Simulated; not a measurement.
# F8Cs2As2, a composed functional: a self-consistent calculation at fixed positions

Program: an electronic-structure code (development build), plane waves with its own PAW datasets. The cell is strained, with displaced atoms. It was generated, and needn't be a real material.

## Input

Lengths are in Å, energies in eV and positions fractional. Keys for the starting density, mixing and convergence are left out.

```yaml
crystal:
  lattice:
    - [6.704838, -0.053214, -0.082716]
    - [-0.039304, 4.690073, -0.033512]
    - [-3.321044, -0.028613, 8.197526]
  atoms:
    - { symbol: F, position: [0.561876, 0.965318, 0.714188] }
    - { symbol: F, position: [0.429474, 0.461054, 0.303541] }
    - { symbol: Cs, position: [0.109529, 0.793134, 0.781004] }
    - { symbol: Cs, position: [0.914736, 0.298699, 0.204504] }
    - { symbol: F, position: [0.499524, 0.389937, 0.873515] }
    - { symbol: F, position: [0.499733, 0.88584, 0.128024] }
    - { symbol: As, position: [0.547494, 0.295535, 0.696919] }
    - { symbol: As, position: [0.471642, 0.77917, 0.330578] }
    - { symbol: F, position: [0.838072, 0.325641, 0.826207] }
    - { symbol: F, position: [0.171072, 0.821231, 0.166068] }
    - { symbol: F, position: [0.208572, 0.282331, 0.579361] }
    - { symbol: F, position: [0.771378, 0.784746, 0.416538] }
kpoints:
  mp_grid: { grid: [3, 4, 3], shift: [0.0, 0.5, 0.5] }
magnetization:
  spin_polarized: false
scf:
  occupations: { method: fermi_dirac }
  lower_state_search: "off"
hamiltonian:
  pseudopotentials: { kind: paw }
  xc: { exchange: { pbe: 0.27, slater: 0.73 }, correlation: pbesol }
basis:
  ecutwfc: 420
```

## Result

- Free energy: -26921.6214 eV per cell, -2243.4684 eV per atom (its zero depends on the PAW datasets)
- Energy extrapolated to zero smearing: -26921.6214 eV per cell
- Valence electrons: 104
- k-points at the start of the run: 18
- Spin: not polarised

Electrons near each atom are the smooth valence density's integral over a sphere (radii in Å: F 0.96, Cs 1.40, As 1.40). The spheres may overlap, only waves up to 11 Å⁻¹ are summed, and the values aren't ionic charges.

| Atom | Electrons |
|---|---|
| F 1 | 6.90 |
| F 2 | 6.96 |
| Cs 3 | 6.66 |
| Cs 4 | 6.66 |
| F 5 | 6.71 |
| F 6 | 6.64 |
| As 7 | 16.09 |
| As 8 | 16.06 |
| F 9 | 6.71 |
| F 10 | 6.67 |
| F 11 | 6.63 |
| F 12 | 6.68 |

Long-wave Fourier components of the smooth valence density, as its integral over the cell times exp(-iG·r), in electrons:

| h k l | d, Å | Re | Im |
|---|---|---|---|
| 0 0 1 | 8.155 | -7.28 | 1.26 |
| 1 0 -1 | 6.220 | 15.1 | 0.53 |
| 1 0 0 | 6.182 | -30.7 | 0.18 |
| 0 1 0 | 4.689 | -1.45 | 0.39 |
| 1 0 -2 | 4.241 | 25.8 | 3.76 |
| 1 0 1 | 4.205 | -1.23 | -0.40 |
| 0 1 -1 | 4.090 | -29.7 | 2.37 |
| 0 0 2 | 4.078 | -34.1 | 2.64 |
| 0 1 1 | 4.041 | 30.5 | -5.45 |
| 1 -1 0 | 3.773 | -6.21 | 1.62 |
| 1 -1 -1 | 3.762 | -38.4 | -5.99 |
| 1 1 -1 | 3.727 | 35.3 | -6.03 |
| 1 1 0 | 3.700 | 6.71 | -2.10 |
| 2 0 -1 | 3.352 | -11.5 | 1.01 |

This state isn't known to be the ground state.
